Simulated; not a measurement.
# Cr4Se4, PBE with spin-orbit coupling: a self-consistent calculation at fixed positions

Program: an electronic-structure code (development build), plane waves with its own PAW datasets. The cell is a known structure type with other elements put in, at an estimated volume. It was generated, and needn't be a real material.

## Input

Lengths are in Å, energies in eV and positions fractional. Keys for the starting density, mixing and convergence are left out.

```yaml
crystal:
  lattice:
    - [3.81676058, 0.0, 5.58550929]
    - [0.0, 3.81676058, 0.0]
    - [3.81676058, 0.0, -5.58550929]
  atoms:
    - { symbol: Cr, position: [0.0, 0.0, 0.0], spin: 3, spin_axis: [0.56419, 0.0, -0.82564] }
    - { symbol: Cr, position: [0.5, 0.0, 0.5], spin: -3, spin_axis: [0.56419, 0.0, -0.82564] }
    - { symbol: Cr, position: [0.25, 0.5, 0.25], spin: 3, spin_axis: [0.56419, 0.0, -0.82564] }
    - { symbol: Cr, position: [0.75, 0.5, 0.75], spin: -3, spin_axis: [0.56419, 0.0, -0.82564] }
    - { symbol: Se, position: [0.13263, 0.5, 0.86737] }
    - { symbol: Se, position: [0.63263, 0.5, 0.36737] }
    - { symbol: Se, position: [0.11737, 0.0, 0.38263] }
    - { symbol: Se, position: [0.61737, 0.0, 0.88263] }
kpoints:
  mp_grid: { grid: [3, 5, 3], shift: [0.5, 0.0, 0.5] }
magnetization:
  noncollinear: true
  spin_orbit: true
scf:
  occupations: { method: fermi_dirac }
hamiltonian:
  pseudopotentials: { kind: paw_fr }
  xc: pbe
basis:
  ecutwfc: 420
```

## Result

- Free energy: -35390.1591 eV per cell, -4423.7699 eV per atom (its zero depends on the PAW datasets)
- Energy extrapolated to zero smearing: -35390.0170 eV per cell
- Valence electrons: 120
- k-points at the start of the run: 15
- Spin: spinor wavefunctions
- Total spin moment of the cell: about (0.0, 0.0, 0.0) μB

Electrons near each atom are the smooth valence density's integral over a sphere (radii in Å: Cr 1.40, Se 1.40). The spheres may overlap, only waves up to 11 Å⁻¹ are summed, and the values aren't ionic charges. The spin moments are the program's own, under a smooth weight round each atom that overlaps its neighbours', so an atom can show some of a neighbour's spin and they needn't add up to the total.

| Atom | Electrons | Spin moment (x, y, z), μB |
|---|---|---|
| Cr 1 | 13.62 | -0.38, 0.00, -1.58 |
| Cr 2 | 13.62 | 0.38, 0.00, 1.58 |
| Cr 3 | 13.62 | -0.38, 0.00, -1.58 |
| Cr 4 | 13.62 | 0.38, 0.00, 1.58 |
| Se 5 | 15.25 | 0.00, 0.00, 0.00 |
| Se 6 | 15.25 | 0.00, 0.00, 0.00 |
| Se 7 | 15.25 | 0.00, 0.00, 0.00 |
| Se 8 | 15.25 | 0.00, 0.00, 0.00 |

Long-wave Fourier components of the smooth valence density, as the integral over the cell of the density times exp(-iG·r), in electrons:

| h k l | d, Å | Re | Im |
|---|---|---|---|
| 1 0 -1 | 5.585 | 43.6 | 0.00 |
| 0 0 2 | 3.151 | 0.00 | 44.6 |
| 1 1 -1 | 3.151 | 0.00 | 44.6 |
| 1 -1 -1 | 3.151 | 0.00 | 44.6 |
| 2 0 0 | 3.151 | 0.00 | -44.5 |
| 2 0 -2 | 2.793 | -4.80 | 0.00 |
| 1 1 1 | 2.699 | -5.80 | 0.00 |
| 1 -1 1 | 2.699 | -5.80 | 0.00 |
| 0 1 2 | 2.430 | 35.5 | 0.00 |
| 0 1 -2 | 2.430 | 35.5 | 0.00 |
| 2 1 0 | 2.430 | 35.5 | 0.00 |
| 2 -1 0 | 2.430 | 35.5 | 0.00 |
| 1 0 -3 | 2.254 | 0.00 | 6.34 |
| 2 1 -2 | 2.254 | 0.00 | -6.38 |

This state isn't known to be the ground state.
